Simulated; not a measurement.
# Ag2S4Ni2, PBE with spin-orbit coupling: a self-consistent calculation at fixed positions

Program: an electronic-structure code (development build), plane waves with its own PAW datasets. The cell is a known structure type with other elements put in, then strained and with its atoms displaced. It was generated, and needn't be a real material.

## Input

Lengths are in Å, energies in eV and positions fractional. Keys for the starting density, mixing and convergence are left out.

```yaml
crystal:
  lattice:
    - [-0.046957, 5.677322, -0.021127]
    - [5.757018, -0.046957, 0.004694]
    - [2.850759, 2.834405, -5.148101]
  atoms:
    - { symbol: Ag, position: [0.994917, 0.988569, 0.006031] }
    - { symbol: Ag, position: [0.740064, 0.259345, 0.500338] }
    - { symbol: S, position: [0.365601, 0.422069, 0.741846] }
    - { symbol: S, position: [0.586993, 0.121348, 0.264762] }
    - { symbol: S, position: [0.852981, 0.801542, 0.771468] }
    - { symbol: S, position: [0.135838, 0.61662, 0.253657] }
    - { symbol: Ni, position: [0.511214, 0.494655, 0.001031], spin: 2, spin_axis: [0.43645, 0.43394, -0.78817] }
    - { symbol: Ni, position: [0.223259, 0.749143, 0.503729], spin: 2, spin_axis: [0.43645, 0.43394, -0.78817] }
kpoints:
  mp_grid: { grid: [4, 4, 4], shift: [0.5, 0.0, 0.0] }
magnetization:
  noncollinear: true
  spin_orbit: true
scf:
  occupations: { method: cold, width: 0.1657 }
hamiltonian:
  pseudopotentials: { kind: paw_fr }
  xc: pbe
basis:
  ecutwfc: 420
```

## Result

- Free energy: -30474.5856 eV per cell, -3809.3232 eV per atom (its zero depends on the PAW datasets)
- Energy extrapolated to zero smearing: -30474.5870 eV per cell
- Valence electrons: 98
- k-points at the start of the run: 64
- Spin: spinor wavefunctions
- Total spin moment of the cell: about (0.1, 0.0, 0.0) μB

Electrons near each atom are the smooth valence density's integral over a sphere (radii in Å: Ag 1.40, S 1.32, Ni 1.38). The spheres may overlap, only waves up to 11 Å⁻¹ are summed, and the values aren't ionic charges. The spin moments are the program's own, under a smooth weight round each atom that overlaps its neighbours', so an atom can show some of a neighbour's spin and they needn't add up to the total.

| Atom | Electrons | Spin moment (x, y, z), μB |
|---|---|---|
| Ag 1 | 18.02 | 0.00, 0.00, 0.00 |
| Ag 2 | 18.07 | 0.00, -0.01, 0.00 |
| S 3 | 5.27 | 0.01, -0.01, -0.01 |
| S 4 | 5.31 | 0.00, 0.00, 0.00 |
| S 5 | 5.45 | -0.01, 0.02, 0.01 |
| S 6 | 5.34 | 0.01, -0.01, 0.00 |
| Ni 7 | 17.75 | -0.30, 0.44, 0.14 |
| Ni 8 | 17.64 | 0.36, -0.48, -0.17 |

Long-wave Fourier components of the smooth valence density, as its integral over the cell times exp(-iG·r), in electrons:

| h k l | d, Å | Re | Im |
|---|---|---|---|
| 0 0 1 | 5.140 | -0.15 | -0.35 |
| 0 1 0 | 5.026 | -3.57 | 2.55 |
| 0 1 1 | 5.019 | -1.18 | -1.32 |
| 1 0 1 | 4.985 | -1.58 | 1.94 |
| 1 0 0 | 4.954 | 0.66 | 1.13 |
| 1 -1 0 | 4.075 | -0.11 | -6.70 |
| 1 1 1 | 4.009 | 0.56 | -2.49 |
| 1 -1 1 | 3.204 | 54.0 | 11.8 |
| 1 -1 -1 | 3.183 | 54.5 | -8.23 |
| 1 1 2 | 3.168 | 54.3 | -9.67 |
| 1 1 0 | 3.155 | 51.8 | 13.8 |
| 0 1 -1 | 2.946 | 1.45 | 1.78 |
| 1 0 2 | 2.943 | -0.24 | 0.49 |
| 0 1 2 | 2.942 | -0.14 | 0.18 |

This state isn't known to be the ground state.
